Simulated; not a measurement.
# P8V2, r2SCAN: a self-consistent calculation at fixed positions

Program: an electronic-structure code (development build), plane waves with its own PAW datasets. The cell is strained, with displaced atoms. It was generated, and needn't be a real material.

## Input

Lengths are in Å, energies in eV and positions fractional. Keys for the starting density, mixing and convergence are left out.

```yaml
crystal:
  lattice:
    - [5.154331, -0.004585, 0.00929]
    - [2.581959, -5.436042, 0.014034]
    - [2.043002, 0.007555, -5.344423]
  atoms:
    - { symbol: P, position: [0.500873, 0.550903, 0.81291] }
    - { symbol: P, position: [0.951323, 0.557271, 0.692923] }
    - { symbol: P, position: [0.503833, 0.443023, 0.185845] }
    - { symbol: P, position: [0.056097, 0.437926, 0.305862] }
    - { symbol: V, position: [0.054244, 0.874874, 0.745593] }
    - { symbol: V, position: [0.934983, 0.128862, 0.255471] }
    - { symbol: P, position: [0.371003, 0.822763, 0.322063] }
    - { symbol: P, position: [0.816738, 0.823417, 0.18385] }
    - { symbol: P, position: [0.635383, 0.183804, 0.676262] }
    - { symbol: P, position: [0.187023, 0.181823, 0.820414] }
kpoints:
  mp_grid: { grid: [4, 4, 4], shift: [0.0, 0.5, 0.5] }
magnetization:
  spin_polarized: false
scf:
  occupations: { method: cold, width: 0.0594 }
  lower_state_search: "off"
hamiltonian:
  pseudopotentials: { kind: paw }
  xc: r2scan
basis:
  ecutwfc: 500
```

## Result

- Free energy: -11911.2176 eV per cell, -1191.1218 eV per atom (its zero depends on the PAW datasets)
- Energy extrapolated to zero smearing: -11911.2176 eV per cell
- Valence electrons: 66
- k-points at the start of the run: 32
- Spin: not polarised

Electrons near each atom are the smooth valence density's integral over a sphere (radii in Å: P 1.39, V 1.40). The spheres may overlap, only waves up to 11 Å⁻¹ are summed, and the values aren't ionic charges.

| Atom | Electrons |
|---|---|
| P 1 | 5.11 |
| P 2 | 5.08 |
| P 3 | 5.10 |
| P 4 | 5.05 |
| V 5 | 12.78 |
| V 6 | 12.86 |
| P 7 | 4.97 |
| P 8 | 4.98 |
| P 9 | 5.08 |
| P 10 | 4.96 |

Long-wave Fourier components of the smooth valence density, as its integral over the cell times exp(-iG·r), in electrons:

| h k l | d, Å | Re | Im |
|---|---|---|---|
| 0 1 0 | 5.434 | 8.37 | -0.53 |
| 0 0 1 | 5.348 | -0.60 | -0.05 |
| 1 1 0 | 4.409 | 17.0 | 0.52 |
| 1 0 0 | 4.400 | 17.3 | 0.68 |
| 1 0 1 | 4.120 | 4.67 | 0.19 |
| 1 1 1 | 4.119 | -6.75 | -0.05 |
| 0 1 -1 | 3.818 | 8.11 | 0.07 |
| 0 1 1 | 3.805 | -9.50 | -0.07 |
| 1 1 -1 | 2.963 | 6.88 | 0.10 |
| 1 0 -1 | 2.958 | -6.99 | -0.29 |
| 1 2 0 | 2.899 | 5.95 | -0.05 |
| 1 -1 0 | 2.891 | 6.85 | 0.30 |
| 1 -1 1 | 2.810 | 20.7 | 0.52 |
| 1 2 1 | 2.809 | -21.0 | 0.01 |

This state isn't known to be the ground state.
